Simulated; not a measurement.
# Ir2O4, r2SCAN: a self-consistent calculation at fixed positions

Program: an electronic-structure code (development build), plane waves with its own PAW datasets. The cell is a known structure type with other elements put in, at an estimated volume. It was generated, and needn't be a real material.

## Input

Lengths are in Å, energies in eV and positions fractional. Keys for the starting density, mixing and convergence are left out.

```yaml
crystal:
  lattice:
    - [4.68516797, 0.0, 0.0]
    - [0.0, 4.68516797, 0.0]
    - [0.0, 0.0, 3.07980302]
  atoms:
    - { symbol: Ir, position: [0.0, 0.0, 0.0], spin: 5.0 }
    - { symbol: Ir, position: [0.5, 0.5, 0.5], spin: 5.0 }
    - { symbol: O, position: [0.304, 0.304, 0.0] }
    - { symbol: O, position: [0.696, 0.696, 0.0] }
    - { symbol: O, position: [0.804, 0.196, 0.5] }
    - { symbol: O, position: [0.196, 0.804, 0.5] }
kpoints:
  mp_grid: { grid: [4, 4, 6], shift: [0.5, 0.5, 0.0] }
magnetization:
  spin_polarized: true
scf:
  occupations: { method: gaussian, width: 0.015 }
hamiltonian:
  pseudopotentials: { kind: paw }
  xc: r2scan
basis:
  ecutwfc: 500
```

## Result

- Free energy: -26166.7347 eV per cell, -4361.1224 eV per atom (its zero depends on the PAW datasets)
- Energy extrapolated to zero smearing: -26166.7344 eV per cell
- Valence electrons: 58
- k-points at the start of the run: 12
- Spin: collinear
- Total spin moment of the cell: about 0.8 μB

Electrons near each atom are the smooth valence density's integral over a sphere (radii in Å: Ir 1.40, O 0.95). The spheres may overlap, only waves up to 11 Å⁻¹ are summed, and the values aren't ionic charges. The spin moments are the program's own, from other spheres that don't overlap.

| Atom | Electrons | Spin moment, μB |
|---|---|---|
| Ir 1 | 16.33 | 0.18 |
| Ir 2 | 16.33 | 0.18 |
| O 3 | 5.74 | 0.08 |
| O 4 | 5.74 | 0.08 |
| O 5 | 5.74 | 0.08 |
| O 6 | 5.74 | 0.08 |

Long-wave Fourier components of the smooth valence density, as its integral over the cell times exp(-iG·r), in electrons:

| h k l | d, Å | Re | Im |
|---|---|---|---|
| 1 1 0 | 3.313 | 23.3 | 0.00 |
| 1 -1 0 | 3.313 | 23.3 | 0.00 |
| 0 1 1 | 2.574 | 11.4 | 0.00 |
| 0 1 -1 | 2.574 | 11.4 | 0.00 |
| 1 0 1 | 2.574 | 11.4 | 0.00 |
| 1 0 -1 | 2.574 | 11.4 | 0.00 |
| 0 2 0 | 2.343 | 3.61 | 0.00 |
| 2 0 0 | 2.343 | 3.61 | 0.00 |
| 1 1 1 | 2.256 | -12.3 | 0.00 |
| 1 1 -1 | 2.256 | -12.3 | 0.00 |
| 1 -1 1 | 2.256 | 12.3 | 0.00 |
| 1 -1 -1 | 2.256 | 12.3 | 0.00 |
| 1 2 0 | 2.095 | 7.59 | 0.00 |
| 1 -2 0 | 2.095 | -7.59 | 0.00 |

This state isn't known to be the ground state.
